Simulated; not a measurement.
# CrF6Mg, r2SCAN: a self-consistent calculation at fixed positions

Program: an electronic-structure code (development build), plane waves with its own PAW datasets. The cell is strained, with displaced atoms. It was generated, and needn't be a real material.

## Input

Lengths are in Å, energies in eV and positions fractional. Keys for the starting density, mixing and convergence are left out.

```yaml
crystal:
  lattice:
    - [5.014068, -0.067713, -0.068378]
    - [-2.565675, 4.43381, 0.07972]
    - [-0.019747, -2.888057, 4.277353]
  atoms:
    - { symbol: Cr, position: [0.008112, 0.009924, 0.017022] }
    - { symbol: F, position: [0.247114, 0.893747, 0.778685] }
    - { symbol: F, position: [0.848172, 0.102619, 0.762443] }
    - { symbol: F, position: [0.652335, 0.516912, 0.754238] }
    - { symbol: F, position: [0.749209, 0.100962, 0.233404] }
    - { symbol: F, position: [0.12748, 0.874584, 0.239456] }
    - { symbol: F, position: [0.358202, 0.503843, 0.248556] }
    - { symbol: Mg, position: [0.49792, 0.991801, 0.484118] }
kpoints:
  mp_grid: { grid: [5, 5, 4], shift: [0.0, 0.5, 0.0] }
magnetization:
  spin_polarized: true
scf:
  occupations: { method: fermi_dirac }
hamiltonian:
  pseudopotentials: { kind: paw }
  xc: r2scan
basis:
  ecutwfc: 500
```

## Result

- Free energy: -10175.2386 eV per cell, -1271.9048 eV per atom (its zero depends on the PAW datasets)
- Energy extrapolated to zero smearing: -10175.2281 eV per cell
- Valence electrons: 66
- k-points at the start of the run: 51
- Spin: collinear
- Total spin moment of the cell: about 2.0 μB

Electrons near each atom are the smooth valence density's integral over a sphere (radii in Å: Cr 1.40, F 0.96, Mg 1.40). The spheres may overlap, only waves up to 11 Å⁻¹ are summed, and the values aren't ionic charges. The spin moments are the program's own, from other spheres that don't overlap.

| Atom | Electrons | Spin moment, μB |
|---|---|---|
| Cr 1 | 14.79 | 1.64 |
| F 2 | 6.75 | -0.01 |
| F 3 | 6.77 | 0.01 |
| F 4 | 6.75 | 0.00 |
| F 5 | 6.79 | 0.00 |
| F 6 | 6.79 | 0.02 |
| F 7 | 6.77 | 0.01 |
| Mg 8 | 10.28 | 0.00 |

Long-wave Fourier components of the smooth valence density, as its integral over the cell times exp(-iG·r), in electrons:

| h k l | d, Å | Re | Im |
|---|---|---|---|
| 0 0 1 | 4.306 | 5.72 | -1.98 |
| 1 -1 0 | 4.213 | 2.92 | 0.74 |
| 0 1 -1 | 4.138 | 4.39 | 0.73 |
| 1 0 0 | 4.069 | 3.20 | 0.24 |
| 0 1 0 | 3.670 | 24.2 | 1.36 |
| 1 0 -1 | 3.604 | 24.8 | -0.14 |
| 1 -1 1 | 3.583 | 23.2 | -0.62 |
| 1 -1 -1 | 2.647 | 8.39 | -0.47 |
| 0 1 -2 | 2.578 | 10.3 | -1.47 |
| 1 0 1 | 2.567 | 9.26 | -0.96 |
| 1 -2 1 | 2.560 | 0.69 | -0.38 |
| 2 -1 0 | 2.506 | 1.26 | -1.18 |
| 1 1 -1 | 2.502 | 2.04 | 0.34 |
| 0 1 1 | 2.248 | 2.58 | -1.66 |

This state isn't known to be the ground state.
